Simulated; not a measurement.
# Sc2Cd6, a composed functional: a self-consistent calculation at fixed positions

Program: an electronic-structure code (development build), plane waves with its own PAW datasets. The cell is a known structure type with other elements put in, at an estimated volume, with no exact symmetry. It was generated, and needn't be a real material.

## Input

Lengths are in Å, energies in eV and positions fractional. Keys for the starting density, mixing and convergence are left out.

```yaml
crystal:
  lattice:
    - [3.22125066, 5.49169932, 0.13609418]
    - [-3.25627511, 5.51192138, 0.05974718]
    - [0.05853301, 0.08668626, 4.740154]
  atoms:
    - { symbol: Sc, position: [0.32545, 0.327663, 0.233033] }
    - { symbol: Sc, position: [0.66114, 0.676497, 0.724991] }
    - { symbol: Cd, position: [0.826748, 0.850185, 0.261549] }
    - { symbol: Cd, position: [0.182519, 0.651703, 0.750154] }
    - { symbol: Cd, position: [0.338529, 0.820663, 0.263032] }
    - { symbol: Cd, position: [0.165007, 0.16451, 0.719485] }
    - { symbol: Cd, position: [0.844934, 0.320808, 0.239151] }
    - { symbol: Cd, position: [0.654599, 0.16177, 0.749555] }
kpoints:
  mp_grid: { grid: [3, 3, 4], shift: [0.5, 0.5, 0.0] }
magnetization:
  spin_polarized: false
scf:
  occupations: { method: cold, width: 0.2819 }
  lower_state_search: "off"
hamiltonian:
  pseudopotentials: { kind: paw }
  xc: { exchange: { rpbe: 0.18, pbe: 0.82 }, correlation: pbe }
basis:
  ecutwfc: 420
```

## Result

- Free energy: -53810.1843 eV per cell, -6726.2730 eV per atom (its zero depends on the PAW datasets)
- Energy extrapolated to zero smearing: -53810.1784 eV per cell
- Valence electrons: 142
- k-points at the start of the run: 19
- Spin: not polarised

Electrons near each atom are the smooth valence density's integral over a sphere (radii in Å: Sc 1.40, Cd 1.40). The spheres may overlap, only waves up to 11 Å⁻¹ are summed, and the values aren't ionic charges.

| Atom | Electrons |
|---|---|
| Sc 1 | 9.49 |
| Sc 2 | 9.46 |
| Cd 3 | 18.83 |
| Cd 4 | 18.83 |
| Cd 5 | 18.84 |
| Cd 6 | 18.84 |
| Cd 7 | 18.81 |
| Cd 8 | 18.84 |

Long-wave Fourier components of the smooth valence density, as its integral over the cell times exp(-iG·r), in electrons:

| h k l | d, Å | Re | Im |
|---|---|---|---|
| 0 1 0 | 5.598 | 10.1 | -1.39 |
| 1 0 0 | 5.564 | 6.05 | -1.83 |
| 1 1 0 | 5.499 | 8.20 | 1.32 |
| 0 0 1 | 4.737 | -5.11 | -0.23 |
| 1 0 1 | 3.679 | 14.1 | -1.09 |
| 1 1 1 | 3.655 | -12.1 | 1.27 |
| 0 1 -1 | 3.620 | -15.5 | -0.28 |
| 0 1 1 | 3.611 | 9.57 | -3.97 |
| 1 0 -1 | 3.539 | -14.8 | 4.39 |
| 1 1 -1 | 3.526 | 15.6 | 5.24 |
| 1 -1 0 | 3.238 | -14.6 | 8.59 |
| 1 2 0 | 3.200 | -14.9 | 3.34 |
| 2 1 0 | 3.181 | -14.8 | -4.37 |
| 0 2 0 | 2.799 | -42.9 | -2.56 |

This state isn't known to be the ground state.
